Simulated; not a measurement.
# CeTi, a composed functional: a self-consistent calculation at fixed positions

Program: an electronic-structure code (development build), plane waves with its own PAW datasets. The cell is a known structure type with other elements put in, at an estimated volume. It was generated, and needn't be a real material.

## Input

Lengths are in Å, energies in eV and positions fractional. Keys for the starting density, mixing and convergence are left out.

```yaml
crystal:
  lattice:
    - [3.628714, 0.0, 0.0]
    - [0.0, 3.628714, 0.0]
    - [0.0, 0.0, 3.628714]
  atoms:
    - { symbol: Ce, position: [0.0, 0.0, 0.0] }
    - { symbol: Ti, position: [0.5, 0.5, 0.5] }
kpoints:
  mp_grid: { grid: [3, 3, 3], shift: [0, 0, 0] }
magnetization:
  spin_polarized: false
scf:
  occupations: { method: fermi_dirac }
hamiltonian:
  pseudopotentials: { kind: paw }
  xc:
    exchange: pbe
    correlation: pbe
    exx: { coeff: 0.426, omega: 0.109 }
basis:
  ecutwfc: 420
```

## Result

The hybrid ran on the mesh above. Its free energy and density were then corrected to a 5×5×5 mesh, by adding the change that a PBE run showed between the two meshes.

- Free energy: -9078.2118 eV per cell, -4539.1059 eV per atom (its zero depends on the PAW datasets)
- Valence electrons: 24
- Spin: not polarised

Electrons near each atom are the smooth valence density's integral over a sphere (radii in Å: Ce 1.40, Ti 1.40). The spheres may overlap, only waves up to 11 Å⁻¹ are summed, and the values aren't ionic charges.

| Atom | Electrons |
|---|---|
| Ce 1 | 9.28 |
| Ti 2 | 10.70 |

Long-wave Fourier components of the smooth valence density, as its integral over the cell times exp(-iG·r), in electrons:

| h k l | d, Å | Re | Im |
|---|---|---|---|
| 0 0 1 | 3.629 | -2.34 | 0.00 |
| 0 1 0 | 3.629 | -2.34 | 0.00 |
| 1 0 0 | 3.629 | -2.60 | 0.00 |
| 0 1 1 | 2.566 | 9.30 | 0.00 |
| 0 1 -1 | 2.566 | 9.30 | 0.00 |
| 1 0 1 | 2.566 | 9.32 | 0.00 |
| 1 0 -1 | 2.566 | 9.32 | 0.00 |
| 1 1 0 | 2.566 | 9.32 | 0.00 |
| 1 -1 0 | 2.566 | 9.32 | 0.00 |
| 1 1 1 | 2.095 | -3.31 | 0.00 |
| 1 1 -1 | 2.095 | -3.31 | 0.00 |
| 1 -1 1 | 2.095 | -3.31 | 0.00 |
| 1 -1 -1 | 2.095 | -3.31 | 0.00 |
| 0 0 2 | 1.814 | 4.82 | 0.00 |

This state isn't known to be the ground state.
